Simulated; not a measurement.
# GaFe3, PBE: a self-consistent calculation at fixed positions

Program: an electronic-structure code (development build), plane waves with its own PAW datasets. The cell matches entry 1525230 of the Crystallography Open Database, at 0.992 times its volume per atom.

## Input

Lengths are in Å, energies in eV and positions fractional. Keys for the starting density, mixing and convergence are left out.

```yaml
crystal:
  lattice:
    - [3.691655, 0.0, 0.0]
    - [0.0, 3.691655, 0.0]
    - [0.0, 0.0, 3.691655]
  atoms:
    - { symbol: Ga, position: [0.0, 0.0, 0.0] }
    - { symbol: Fe, position: [0.0, 0.5, 0.5] }
    - { symbol: Fe, position: [0.5, 0.0, 0.5] }
    - { symbol: Fe, position: [0.5, 0.5, 0.0] }
kpoints:
  mp_grid: { grid: [5, 5, 5], shift: [0.5, 0.5, 0.5] }
magnetization:
  spin_polarized: false
scf:
  occupations: { method: methfessel_paxton, width: 0.0544 }
  lower_state_search: "off"
hamiltonian:
  pseudopotentials: { kind: paw }
  xc: pbe
basis:
  ecutwfc: 420
```

## Result

- Free energy: -17223.1575 eV per cell, -4305.7894 eV per atom (its zero depends on the PAW datasets)
- Energy extrapolated to zero smearing: -17223.1576 eV per cell
- Valence electrons: 61
- k-points at the start of the run: 10
- Spin: not polarised

Electrons near each atom are the smooth valence density's integral over a sphere (radii in Å: Ga 1.40, Fe 1.40). The spheres may overlap, only waves up to 11 Å⁻¹ are summed, and the values aren't ionic charges.

| Atom | Electrons |
|---|---|
| Ga 1 | 12.42 |
| Fe 2 | 15.81 |
| Fe 3 | 15.81 |
| Fe 4 | 15.81 |

Long-wave Fourier components of the smooth valence density, as its integral over the cell times exp(-iG·r), in electrons:

| h k l | d, Å | Re | Im |
|---|---|---|---|
| 0 0 1 | 3.692 | -2.65 | 0.00 |
| 0 1 0 | 3.692 | -2.65 | 0.00 |
| 1 0 0 | 3.692 | -2.65 | 0.00 |
| 0 1 1 | 2.610 | -2.09 | 0.00 |
| 0 1 -1 | 2.610 | -2.09 | 0.00 |
| 1 0 1 | 2.610 | -2.09 | 0.00 |
| 1 0 -1 | 2.610 | -2.09 | 0.00 |
| 1 1 0 | 2.610 | -2.09 | 0.00 |
| 1 -1 0 | 2.610 | -2.09 | 0.00 |
| 1 1 1 | 2.131 | 33.9 | 0.00 |
| 1 1 -1 | 2.131 | 33.9 | 0.00 |
| 1 -1 1 | 2.131 | 33.9 | 0.00 |
| 1 -1 -1 | 2.131 | 33.9 | 0.00 |
| 0 0 2 | 1.846 | 29.6 | 0.00 |

This state isn't known to be the ground state.
